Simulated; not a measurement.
# YOs2B2, PBE: a self-consistent calculation at fixed positions

Program: an electronic-structure code (development build), plane waves with its own PAW datasets. The cell is a known structure type with other elements put in, then strained and with its atoms displaced. It was generated, and needn't be a real material.

## Input

Lengths are in Å, energies in eV and positions fractional. Keys for the starting density, mixing and convergence are left out.

```yaml
crystal:
  lattice:
    - [-0.016658, 3.903912, -0.012855]
    - [3.74839, -0.016658, 0.033234]
    - [1.826926, 1.958689, -4.449268]
  atoms:
    - { symbol: "Y", position: [0.997893, 0.999624, 0.009006] }
    - { symbol: Os, position: [0.754229, 0.260352, 0.494424], spin: 2, spin_axis: [0.83605, 0.25782, 0.4843] }
    - { symbol: Os, position: [0.256902, 0.758304, 0.484856], spin: 2, spin_axis: [-0.42435, -0.10043, -0.89991] }
    - { symbol: B, position: [0.378342, 0.365849, 0.254791] }
    - { symbol: B, position: [0.608727, 0.62957, 0.764177] }
kpoints:
  mp_grid: { grid: [5, 5, 4], shift: [0.0, 0.5, 0.0] }
magnetization:
  noncollinear: true
  spin_orbit: false
scf:
  occupations: { method: fermi_dirac }
hamiltonian:
  pseudopotentials: { kind: paw }
  xc: pbe
basis:
  ecutwfc: 420
```

## Result

- Free energy: -26930.9017 eV per cell, -5386.1803 eV per atom (its zero depends on the PAW datasets)
- Energy extrapolated to zero smearing: -26930.8541 eV per cell
- Valence electrons: 49
- k-points at the start of the run: 51
- Spin: spinor wavefunctions, with every site's spin moment under 0.01 μB

Electrons near each atom are the smooth valence density's integral over a sphere (radii in Å: Y 1.40, Os 1.40, B 1.15). The spheres may overlap, only waves up to 11 Å⁻¹ are summed, and the values aren't ionic charges.

| Atom | Electrons |
|---|---|
| Y 1 | 9.14 |
| Os 2 | 15.32 |
| Os 3 | 15.34 |
| B 4 | 3.16 |
| B 5 | 2.92 |

Long-wave Fourier components of the smooth valence density, as its integral over the cell times exp(-iG·r), in electrons:

| h k l | d, Å | Re | Im |
|---|---|---|---|
| 0 0 1 | 4.459 | -16.7 | -2.06 |
| 1 0 1 | 3.585 | 3.50 | -0.24 |
| 1 0 0 | 3.567 | 3.54 | -0.02 |
| 0 1 0 | 3.477 | 3.79 | -0.01 |
| 0 1 1 | 3.434 | 4.35 | -0.21 |
| 1 -1 0 | 2.715 | -9.27 | -0.28 |
| 1 1 1 | 2.692 | -9.19 | 0.26 |
| 1 0 2 | 2.373 | 5.75 | -0.40 |
| 1 0 -1 | 2.357 | 5.39 | 0.31 |
| 0 1 -1 | 2.349 | 4.66 | 0.33 |
| 1 -1 1 | 2.337 | 16.8 | 1.00 |
| 1 1 0 | 2.313 | 16.7 | -1.15 |
| 0 1 2 | 2.309 | 3.78 | -0.55 |
| 1 -1 -1 | 2.301 | 16.7 | -0.26 |

This state isn't known to be the ground state.
